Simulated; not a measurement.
# Cu4S8Y3, PBE: a self-consistent calculation at fixed positions

Program: an electronic-structure code (development build), plane waves with its own PAW datasets. The cell is a crystal's, with a point defect. It was generated, and needn't be a real material.

## Input

Lengths are in Å, energies in eV and positions fractional. Keys for the starting density, mixing and convergence are left out.

```yaml
crystal:
  lattice:
    - [13.410974, 0.086412, 0.098061]
    - [0.025572, 4.00587, -0.059341]
    - [0.045855, -0.093767, 6.389314]
  atoms:
    - { symbol: Cu, position: [0.445158, 0.243277, 0.392323] }
    - { symbol: Cu, position: [0.052238, 0.748044, 0.890196] }
    - { symbol: Cu, position: [0.94509, 0.230091, 0.10386] }
    - { symbol: Cu, position: [0.555291, 0.74936, 0.612666] }
    - { symbol: S, position: [0.461727, 0.256519, 0.755164] }
    - { symbol: S, position: [0.041012, 0.765177, 0.258818] }
    - { symbol: S, position: [0.95579, 0.259151, 0.746767] }
    - { symbol: S, position: [0.539421, 0.750778, 0.245006] }
    - { symbol: "Y", position: [0.134642, 0.239165, 0.501587] }
    - { symbol: "Y", position: [0.633746, 0.24576, 0.008784] }
    - { symbol: "Y", position: [0.862616, 0.749109, 0.509381] }
    - { symbol: S, position: [0.295689, 0.230174, 0.227916] }
    - { symbol: S, position: [0.205595, 0.748381, 0.725376] }
    - { symbol: S, position: [0.795769, 0.241368, 0.272747] }
    - { symbol: S, position: [0.705551, 0.745895, 0.772932] }
kpoints:
  mp_grid: { grid: [2, 5, 3], shift: [0.0, 0.0, 0.0] }
magnetization:
  spin_polarized: false
scf:
  occupations: { method: fermi_dirac }
  lower_state_search: "off"
hamiltonian:
  pseudopotentials: { kind: paw }
  xc: pbe
basis:
  ecutwfc: 420
```

## Result

- Free energy: -45277.5927 eV per cell, -3018.5062 eV per atom (its zero depends on the PAW datasets)
- Energy extrapolated to zero smearing: -45277.3768 eV per cell
- Valence electrons: 157
- k-points at the start of the run: 16
- Spin: not polarised

Electrons near each atom are the smooth valence density's integral over a sphere (radii in Å: Cu 1.40, S 1.32, Y 1.40). The spheres may overlap, only waves up to 11 Å⁻¹ are summed, and the values aren't ionic charges.

| Atom | Electrons |
|---|---|
| Cu 1 | 18.42 |
| Cu 2 | 18.48 |
| Cu 3 | 18.55 |
| Cu 4 | 18.47 |
| S 5 | 5.20 |
| S 6 | 5.40 |
| S 7 | 5.44 |
| S 8 | 5.34 |
| Y 9 | 8.87 |
| Y 10 | 8.81 |
| Y 11 | 8.84 |
| S 12 | 5.08 |
| S 13 | 5.31 |
| S 14 | 5.46 |
| S 15 | 5.48 |

Long-wave Fourier components of the smooth valence density, as its integral over the cell times exp(-iG·r), in electrons:

| h k l | d, Å | Re | Im |
|---|---|---|---|
| 1 0 0 | 13.409 | 6.76 | 8.30 |
| 2 0 0 | 6.705 | 52.1 | -8.36 |
| 0 0 1 | 6.387 | -8.51 | 1.12 |
| 1 0 1 | 5.799 | 32.2 | 7.58 |
| 1 0 -1 | 5.733 | 33.2 | 5.97 |
| 2 0 1 | 4.659 | 28.7 | -6.16 |
| 2 0 -1 | 4.591 | -24.7 | -7.49 |
| 3 0 0 | 4.470 | -5.99 | 4.77 |
| 0 1 0 | 4.004 | 3.61 | -6.47 |
| 1 1 0 | 3.851 | -3.56 | 4.29 |
| 1 -1 0 | 3.823 | 6.53 | -4.56 |
| 3 0 1 | 3.688 | 41.3 | 4.59 |
| 3 0 -1 | 3.637 | 43.1 | 5.05 |
| 2 1 0 | 3.458 | 35.5 | 1.99 |

This state isn't known to be the ground state.
